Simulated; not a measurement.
# Al2W2O8, PBE: a self-consistent calculation at fixed positions

Program: an electronic-structure code (development build), plane waves with its own PAW datasets. The cell is a slab in vacuum. It was generated, and needn't be a real material.

## Input

Lengths are in Å, energies in eV and positions fractional. Keys for the starting density, mixing and convergence are left out.

```yaml
crystal:
  lattice:
    - [5.267901, 0.0, 0.0]
    - [2.347539, 4.820284, 0.0]
    - [0.0, 0.0, 18.76613825]
  atoms:
    - { symbol: Al, position: [0.259221, 0.276869, 0.47867475] }
    - { symbol: Al, position: [0.750875, 0.758712, 0.47250541] }
    - { symbol: W, position: [0.767029, 0.274288, 0.59317152] }
    - { symbol: W, position: [0.220602, 0.816904, 0.59933291] }
    - { symbol: O, position: [0.388008, 0.933984, 0.52618194] }
    - { symbol: O, position: [0.103447, 0.606444, 0.42568636] }
    - { symbol: O, position: [0.609781, 0.091035, 0.42804422] }
    - { symbol: O, position: [0.927552, 0.403744, 0.52356674] }
    - { symbol: O, position: [0.11124, 0.123658, 0.40937284] }
    - { symbol: O, position: [0.891526, 0.902866, 0.54610092] }
    - { symbol: O, position: [0.417197, 0.434842, 0.55333716] }
    - { symbol: O, position: [0.599746, 0.597406, 0.40066709] }
kpoints:
  mp_grid: { grid: [4, 4, 1], shift: [0.5, 0.0, 0.0] }
magnetization:
  spin_polarized: false
scf:
  occupations: { method: fermi_dirac }
hamiltonian:
  pseudopotentials: { kind: paw }
  xc: pbe
basis:
  ecutwfc: 420
efield:
  axis: 3
  dipole_correction: true
```

## Result

- Free energy: -26371.2235 eV per cell, -2197.6020 eV per atom (its zero depends on the PAW datasets)
- Energy extrapolated to zero smearing: -26371.0464 eV per cell
- Valence electrons: 82
- k-points at the start of the run: 8
- Spin: not polarised

Electrons near each atom are the smooth valence density's integral over a sphere (radii in Å: Al 1.40, W 1.40, O 0.95). The spheres may overlap, only waves up to 11 Å⁻¹ are summed, and the values aren't ionic charges.

| Atom | Electrons |
|---|---|
| Al 1 | 4.09 |
| Al 2 | 3.79 |
| W 3 | 13.09 |
| W 4 | 12.89 |
| O 5 | 5.79 |
| O 6 | 5.51 |
| O 7 | 5.54 |
| O 8 | 5.86 |
| O 9 | 5.26 |
| O 10 | 5.83 |
| O 11 | 5.85 |
| O 12 | 5.22 |

Long-wave Fourier components of the smooth valence density, as its integral over the cell times exp(-iG·r), in electrons:

| h k l | d, Å | Re | Im |
|---|---|---|---|
| 0 0 1 | 18.766 | -71.7 | 8.05 |
| 0 0 2 | 9.383 | 45.5 | -12.6 |
| 0 0 3 | 6.255 | -14.1 | 12.9 |
| 0 1 0 | 4.820 | 2.34 | -1.08 |
| 1 0 0 | 4.736 | 3.19 | -0.42 |
| 0 0 4 | 4.691 | -11.6 | -10.8 |
| 0 1 1 | 4.669 | -1.87 | 3.02 |
| 0 1 -1 | 4.669 | -2.21 | -0.69 |
| 1 0 1 | 4.592 | -2.38 | 1.96 |
| 1 0 -1 | 4.592 | -3.19 | -1.42 |
| 1 1 0 | 4.505 | 16.1 | -4.65 |
| 1 1 1 | 4.381 | -11.7 | 15.4 |
| 1 1 -1 | 4.381 | -12.7 | -8.81 |
| 0 1 2 | 4.288 | 0.96 | -3.97 |

This state isn't known to be the ground state.
